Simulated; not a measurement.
# SrCrO3, a composed functional: a self-consistent calculation at fixed positions

Program: an electronic-structure code (development build), plane waves with its own PAW datasets. The cell is a known structure type with other elements put in, at an estimated volume. It was generated, and needn't be a real material.

## Input

Lengths are in Å, energies in eV and positions fractional. Keys for the starting density, mixing and convergence are left out.

```yaml
crystal:
  lattice:
    - [3.911394, 0.0, 0.0]
    - [0.0, 3.911394, 0.0]
    - [0.0, 0.0, 3.911394]
  atoms:
    - { symbol: Sr, position: [0.0, 0.0, 0.0] }
    - { symbol: Cr, position: [0.5, 0.5, 0.5], spin: 3.0 }
    - { symbol: O, position: [0.5, 0.5, 0.0] }
    - { symbol: O, position: [0.0, 0.5, 0.5] }
    - { symbol: O, position: [0.5, 0.0, 0.5] }
kpoints:
  mp_grid: { grid: [3, 3, 3], shift: [0, 0, 0] }
magnetization:
  spin_polarized: true
scf:
  occupations: { method: fermi_dirac, width: 0.0176 }
hamiltonian:
  pseudopotentials: { kind: paw }
  xc: { preset: r2scan0, exx: 0.2 }
basis:
  ecutwfc: 500
```

## Result

The hybrid ran on the mesh above. Its free energy and density were then corrected to a 5×5×5 mesh, by adding the change that an r2SCAN run showed between the two meshes.

- Free energy: -8645.9590 eV per cell, -1729.1918 eV per atom (its zero depends on the PAW datasets)
- Valence electrons: 42
- Spin: collinear
- Total spin moment of the cell: about 2.0 μB

Electrons near each atom are the smooth valence density's integral over a sphere (radii in Å: Sr 1.40, Cr 1.40, O 0.95). The spheres may overlap, only waves up to 11 Å⁻¹ are summed, and the values aren't ionic charges. The spin moments are the program's own, from other spheres that don't overlap.

| Atom | Electrons | Spin moment, μB |
|---|---|---|
| Sr 1 | 8.01 | 0.00 |
| Cr 2 | 14.12 | 1.82 |
| O 3 | 5.74 | -0.04 |
| O 4 | 5.74 | -0.04 |
| O 5 | 5.74 | -0.04 |

Long-wave Fourier components of the smooth valence density, as its integral over the cell times exp(-iG·r), in electrons:

| h k l | d, Å | Re | Im |
|---|---|---|---|
| 0 0 1 | 3.911 | -9.64 | 0.00 |
| 0 1 0 | 3.911 | -9.64 | 0.00 |
| 1 0 0 | 3.911 | -9.64 | 0.00 |
| 0 1 1 | 2.766 | 8.51 | 0.00 |
| 0 1 -1 | 2.766 | 8.46 | 0.00 |
| 1 0 1 | 2.766 | 8.46 | 0.00 |
| 1 0 -1 | 2.766 | 8.51 | 0.00 |
| 1 1 0 | 2.766 | 8.46 | 0.00 |
| 1 -1 0 | 2.766 | 8.51 | 0.00 |
| 1 1 1 | 2.258 | 6.31 | 0.00 |
| 1 1 -1 | 2.258 | 6.31 | 0.00 |
| 1 -1 1 | 2.258 | 6.31 | 0.00 |
| 1 -1 -1 | 2.258 | 6.33 | 0.00 |
| 0 0 2 | 1.956 | 17.3 | 0.00 |

This state isn't known to be the ground state. A hybrid can settle in a wrong state on a partly filled d or f shell, so these values are doubtful.
